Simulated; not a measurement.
# BaCoS3, HSE06: a self-consistent calculation at fixed positions

Program: an electronic-structure code (development build), plane waves with its own PAW datasets. The cell is a known structure type with other elements put in, at an estimated volume. It was generated, and needn't be a real material.

## Input

Lengths are in Å, energies in eV and positions fractional. Keys for the starting density, mixing and convergence are left out.

```yaml
crystal:
  lattice:
    - [4.55444684, 0.0, 0.0]
    - [0.01271817, 4.55442381, 0.0]
    - [0.01271817, 0.01268414, 4.5544128]
  atoms:
    - { symbol: Ba, position: [0.0, 0.0, 0.0] }
    - { symbol: Co, position: [0.488, 0.488, 0.488], spin: 3.0 }
    - { symbol: S, position: [0.5116, 0.5116, 0.0195] }
    - { symbol: S, position: [0.0195, 0.5116, 0.5116] }
    - { symbol: S, position: [0.5116, 0.0195, 0.5116] }
kpoints:
  mp_grid: { grid: [4, 4, 4], shift: [0, 0, 0] }
magnetization:
  spin_polarized: true
scf:
  occupations: { method: fermi_dirac }
hamiltonian:
  pseudopotentials: { kind: paw }
  xc: hse06
basis:
  ecutwfc: 420
```

## Result

- Free energy: -13790.1023 eV per cell, -2758.0205 eV per atom (its zero depends on the PAW datasets)
- Energy extrapolated to zero smearing: -13790.0797 eV per cell
- Valence electrons: 45
- k-points at the start of the run: 13
- Spin: collinear
- Total spin moment of the cell: about 1.4 μB

Electrons near each atom are the smooth valence density's integral over a sphere (radii in Å: Ba 1.40, Co 1.39, S 1.32). The spheres may overlap, only waves up to 11 Å⁻¹ are summed, and the values aren't ionic charges. The spin moments are the program's own, from other spheres that don't overlap.

| Atom | Electrons | Spin moment, μB |
|---|---|---|
| Ba 1 | 7.39 | 0.00 |
| Co 2 | 17.07 | 1.88 |
| S 3 | 5.43 | -0.12 |
| S 4 | 5.43 | -0.12 |
| S 5 | 5.43 | -0.12 |

Long-wave Fourier components of the smooth valence density, as its integral over the cell times exp(-iG·r), in electrons:

| h k l | d, Å | Re | Im |
|---|---|---|---|
| 1 0 0 | 4.554 | -12.8 | -1.01 |
| 0 0 1 | 4.554 | -12.8 | -1.01 |
| 0 1 0 | 4.554 | -12.8 | -1.01 |
| 1 1 0 | 3.225 | 13.7 | 2.73 |
| 1 0 1 | 3.225 | 13.7 | 2.73 |
| 0 1 1 | 3.225 | 13.7 | 2.73 |
| 1 0 -1 | 3.216 | 13.7 | 0.00 |
| 0 1 -1 | 3.216 | 13.7 | 0.00 |
| 1 -1 0 | 3.216 | 13.7 | 0.00 |
| 1 1 1 | 2.637 | -2.91 | -4.34 |
| 1 1 -1 | 2.627 | -3.00 | -1.46 |
| 1 -1 1 | 2.627 | -3.00 | -1.46 |
| 1 -1 -1 | 2.627 | -3.00 | 1.46 |
| 2 0 0 | 2.277 | 16.0 | 0.90 |

This state isn't known to be the ground state. A hybrid can settle in a wrong state on a partly filled d or f shell, so these values are doubtful.
